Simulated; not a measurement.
# ZrP, PBE: a self-consistent calculation at fixed positions

Program: an electronic-structure code (development build), plane waves with its own PAW datasets. The cell is strained, with displaced atoms. It was generated, and needn't be a real material.

## Input

Lengths are in Å, energies in eV and positions fractional. Keys for the starting density, mixing and convergence are left out.

```yaml
crystal:
  lattice:
    - [0.100477, 2.613337, 2.51603]
    - [2.890627, 0.015461, 2.601047]
    - [2.932006, 2.739734, -0.025919]
  atoms:
    - { symbol: Zr, position: [0.015853, 0.921113, 0.016104] }
    - { symbol: P, position: [0.518759, 0.532492, 0.42134] }
kpoints:
  mp_grid: { grid: [6, 6, 6], shift: [0.0, 0.0, 0.0] }
magnetization:
  spin_polarized: false
scf:
  occupations: { method: fermi_dirac }
  lower_state_search: "off"
hamiltonian:
  pseudopotentials: { kind: paw }
  xc: pbe
basis:
  ecutwfc: 420
```

## Result

- Free energy: -4941.2502 eV per cell, -2470.6251 eV per atom (its zero depends on the PAW datasets)
- Energy extrapolated to zero smearing: -4941.2311 eV per cell
- Valence electrons: 17
- k-points at the start of the run: 112
- Spin: not polarised

Electrons near each atom are the smooth valence density's integral over a sphere (radii in Å: Zr 1.40, P 1.39). The spheres may overlap, only waves up to 11 Å⁻¹ are summed, and the values aren't ionic charges.

| Atom | Electrons |
|---|---|
| Zr 1 | 10.19 |
| P 2 | 4.94 |

Long-wave Fourier components of the smooth valence density, as its integral over the cell times exp(-iG·r), in electrons:

| h k l | d, Å | Re | Im |
|---|---|---|---|
| 0 0 1 | 3.183 | 4.46 | -1.70 |
| 1 1 1 | 3.134 | 3.94 | 1.47 |
| 0 1 0 | 3.125 | 3.47 | 3.43 |
| 1 0 0 | 2.990 | 4.04 | -0.36 |
| 0 1 1 | 2.858 | 6.77 | 2.63 |
| 1 0 1 | 2.664 | 6.19 | -0.52 |
| 1 1 0 | 2.569 | 5.46 | 1.43 |
| 1 1 2 | 2.001 | 3.38 | 0.85 |
| 1 2 1 | 1.933 | 2.32 | 2.03 |
| 1 -1 0 | 1.900 | 2.59 | -1.56 |
| 0 1 -1 | 1.891 | 2.39 | 1.40 |
| 1 0 -1 | 1.889 | 2.91 | -0.15 |
| 2 1 1 | 1.811 | 2.46 | 0.45 |
| 1 2 2 | 1.723 | 1.78 | 1.47 |

This state isn't known to be the ground state.
